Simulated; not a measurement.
# In2Sb2Li2, PBE: a self-consistent calculation at fixed positions

Program: an electronic-structure code (development build), plane waves with its own PAW datasets. The cell is a known structure type with other elements put in, then strained and with its atoms displaced. It was generated, and needn't be a real material.

## Input

Lengths are in Å, energies in eV and positions fractional. Keys for the starting density, mixing and convergence are left out.

```yaml
crystal:
  lattice:
    - [4.566276, 0.006949, -0.019625]
    - [-2.27712, 3.94972, 0.019619]
    - [-0.036116, 0.020837, 8.41556]
  atoms:
    - { symbol: In, position: [0.994321, 0.988086, 0.997573] }
    - { symbol: In, position: [0.015688, 0.003098, 0.500281] }
    - { symbol: Sb, position: [0.656402, 0.331596, 0.245669] }
    - { symbol: Sb, position: [0.340341, 0.687779, 0.750157] }
    - { symbol: Li, position: [0.326946, 0.668923, 0.253435] }
    - { symbol: Li, position: [0.655712, 0.329249, 0.751619] }
kpoints:
  mp_grid: { grid: [5, 5, 2], shift: [0.0, 0.5, 0.0] }
magnetization:
  spin_polarized: false
scf:
  occupations: { method: fermi_dirac }
  lower_state_search: "off"
hamiltonian:
  pseudopotentials: { kind: paw }
  xc: pbe
basis:
  ecutwfc: 420
```

## Result

- Free energy: -24575.2168 eV per cell, -4095.8695 eV per atom (its zero depends on the PAW datasets)
- Energy extrapolated to zero smearing: -24575.1753 eV per cell
- Valence electrons: 62
- k-points at the start of the run: 26
- Spin: not polarised

Electrons near each atom are the smooth valence density's integral over a sphere (radii in Å: In 1.40, Sb 1.40, Li 1.40). The spheres may overlap, only waves up to 11 Å⁻¹ are summed, and the values aren't ionic charges.

| Atom | Electrons |
|---|---|
| In 1 | 11.27 |
| In 2 | 11.27 |
| Sb 3 | 13.10 |
| Sb 4 | 13.11 |
| Li 5 | 2.79 |
| Li 6 | 2.80 |

Long-wave Fourier components of the smooth valence density, as its integral over the cell times exp(-iG·r), in electrons:

| h k l | d, Å | Re | Im |
|---|---|---|---|
| 0 0 1 | 8.415 | 0.36 | 0.20 |
| 0 0 2 | 4.208 | -7.74 | -0.19 |
| 1 0 0 | 3.959 | 4.38 | -0.81 |
| 0 1 0 | 3.953 | 6.94 | 1.06 |
| 1 -1 0 | 3.949 | 5.13 | -1.97 |
| 1 0 -1 | 3.590 | -13.7 | 1.31 |
| 1 -1 -1 | 3.588 | 13.8 | 0.99 |
| 0 1 1 | 3.585 | -14.9 | 1.82 |
| 1 0 1 | 3.576 | 13.4 | 1.55 |
| 0 1 -1 | 3.571 | 14.5 | -0.76 |
| 1 -1 1 | 3.561 | -13.9 | -0.88 |
| 1 -1 -2 | 2.894 | 25.6 | -0.50 |
| 1 0 -2 | 2.891 | 25.3 | -0.64 |
| 0 1 2 | 2.888 | 23.2 | 0.31 |

This state isn't known to be the ground state.
